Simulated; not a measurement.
# TmZn2Ge2, PBE: a self-consistent calculation at fixed positions

Program: an electronic-structure code (development build), plane waves with its own PAW datasets. The cell is a known structure type with other elements put in, at an estimated volume. It was generated, and needn't be a real material.

## Input

Lengths are in Å, energies in eV and positions fractional. Keys for the starting density, mixing and convergence are left out.

```yaml
crystal:
  lattice:
    - [0.0, 4.118382, 0.0]
    - [4.118382, 0.0, 0.0]
    - [2.059191, 2.059191, -5.133533]
  atoms:
    - { symbol: Tm, position: [0.0, 0.0, 0.0] }
    - { symbol: Zn, position: [0.75, 0.25, 0.5] }
    - { symbol: Zn, position: [0.25, 0.75, 0.5] }
    - { symbol: Ge, position: [0.375, 0.375, 0.25] }
    - { symbol: Ge, position: [0.625, 0.625, 0.75] }
kpoints:
  mp_grid: { grid: [5, 5, 4], shift: [0.5, 0.5, 0.0] }
magnetization:
  spin_polarized: false
scf:
  occupations: { method: cold, width: 0.0299 }
  lower_state_search: "off"
hamiltonian:
  pseudopotentials: { kind: paw }
  xc: pbe
basis:
  ecutwfc: 420
```

## Result

- Free energy: -28140.5030 eV per cell, -5628.1006 eV per atom (its zero depends on the PAW datasets)
- Energy extrapolated to zero smearing: -28140.5087 eV per cell
- Valence electrons: 75
- k-points at the start of the run: 33
- Spin: not polarised

Electrons near each atom are the smooth valence density's integral over a sphere (radii in Å: Tm 1.40, Zn 1.40, Ge 1.40). The spheres may overlap, only waves up to 11 Å⁻¹ are summed, and the values aren't ionic charges.

| Atom | Electrons |
|---|---|
| Tm 1 | 20.96 |
| Zn 2 | 11.63 |
| Zn 3 | 11.63 |
| Ge 4 | 13.27 |
| Ge 5 | 13.27 |

Long-wave Fourier components of the smooth valence density, as its integral over the cell times exp(-iG·r), in electrons:

| h k l | d, Å | Re | Im |
|---|---|---|---|
| 0 0 1 | 5.133 | -1.12 | 0.00 |
| 0 1 0 | 3.822 | 2.32 | 0.00 |
| 0 1 1 | 3.822 | 2.32 | 0.00 |
| 1 0 0 | 3.822 | 2.32 | 0.00 |
| 1 0 1 | 3.822 | 2.32 | 0.00 |
| 1 1 1 | 2.912 | 17.9 | 0.00 |
| 1 -1 0 | 2.912 | 17.9 | 0.00 |
| 0 1 2 | 2.632 | 27.3 | 0.00 |
| 0 1 -1 | 2.632 | 27.3 | 0.00 |
| 1 0 2 | 2.632 | 27.3 | 0.00 |
| 1 0 -1 | 2.632 | 27.3 | 0.00 |
| 0 0 2 | 2.567 | 12.0 | 0.00 |
| 1 1 0 | 2.533 | 29.4 | 0.00 |
| 1 1 2 | 2.533 | 29.4 | 0.00 |

This state isn't known to be the ground state.
